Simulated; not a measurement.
# Gd4I4Br4, r2SCAN: a self-consistent calculation at fixed positions

Program: an electronic-structure code (development build), plane waves with its own PAW datasets. The cell is a known structure type with other elements put in, at an estimated volume. It was generated, and needn't be a real material.

## Input

Lengths are in Å, energies in eV and positions fractional. Keys for the starting density, mixing and convergence are left out.

```yaml
crystal:
  lattice:
    - [8.28759733, 0.0, 0.0]
    - [0.0, 4.69244142, 0.0]
    - [0.0, 0.0, 9.69986366]
  atoms:
    - { symbol: Gd, position: [0.72653, 0.75, 0.37198] }
    - { symbol: Gd, position: [0.77347, 0.25, 0.87198] }
    - { symbol: Gd, position: [0.22653, 0.75, 0.12802] }
    - { symbol: Gd, position: [0.27347, 0.25, 0.62802] }
    - { symbol: I, position: [0.02693, 0.25, 0.33271] }
    - { symbol: I, position: [0.47307, 0.75, 0.83271] }
    - { symbol: I, position: [0.52693, 0.25, 0.16729] }
    - { symbol: I, position: [0.97307, 0.75, 0.66729] }
    - { symbol: Br, position: [0.6442, 0.25, 0.5642] }
    - { symbol: Br, position: [0.8558, 0.75, 0.0642] }
    - { symbol: Br, position: [0.1442, 0.25, 0.9358] }
    - { symbol: Br, position: [0.3558, 0.75, 0.4358] }
kpoints:
  mp_grid: { grid: [2, 4, 2], shift: [0.0, 0.5, 0.5] }
magnetization:
  spin_polarized: false
scf:
  occupations: { method: fermi_dirac, width: 0.0982 }
  lower_state_search: standard
hamiltonian:
  pseudopotentials: { kind: paw }
  xc: r2scan
basis:
  ecutwfc: 500
```

## Result

- Free energy: -78660.6742 eV per cell, -6555.0562 eV per atom (its zero depends on the PAW datasets)
- Energy extrapolated to zero smearing: -78660.6506 eV per cell
- Valence electrons: 168
- k-points at the start of the run: 8 (the crystal's symmetry wasn't imposed)
- Spin: not polarised

Electrons near each atom are the smooth valence density's integral over a sphere (radii in Å: Gd 1.40, I 1.40, Br 1.40). The spheres may overlap, only waves up to 11 Å⁻¹ are summed, and the values aren't ionic charges.

| Atom | Electrons |
|---|---|
| Gd 1 | 15.81 |
| Gd 2 | 15.81 |
| Gd 3 | 15.81 |
| Gd 4 | 15.81 |
| I 5 | 15.16 |
| I 6 | 15.16 |
| I 7 | 15.16 |
| I 8 | 15.16 |
| Br 9 | 6.18 |
| Br 10 | 6.18 |
| Br 11 | 6.18 |
| Br 12 | 6.18 |

Long-wave Fourier components of the smooth valence density, as its integral over the cell times exp(-iG·r), in electrons:

| h k l | d, Å | Re | Im |
|---|---|---|---|
| 1 0 1 | 6.301 | -9.75 | 0.00 |
| 1 0 -1 | 6.301 | -9.75 | 0.00 |
| 0 0 2 | 4.850 | -15.8 | 0.00 |
| 0 1 1 | 4.224 | 0.68 | -0.06 |
| 0 1 -1 | 4.224 | -0.68 | 0.06 |
| 1 0 2 | 4.186 | -34.4 | 0.00 |
| 1 0 -2 | 4.186 | 34.4 | 0.00 |
| 2 0 0 | 4.144 | -6.48 | 0.00 |
| 2 0 1 | 3.811 | -18.2 | 0.00 |
| 2 0 -1 | 3.811 | 18.2 | 0.00 |
| 1 1 1 | 3.764 | 26.4 | -0.05 |
| 1 1 -1 | 3.764 | 26.4 | -0.05 |
| 1 -1 1 | 3.764 | -26.4 | -0.05 |
| 1 -1 -1 | 3.764 | -26.4 | -0.05 |

This state isn't known to be the ground state.
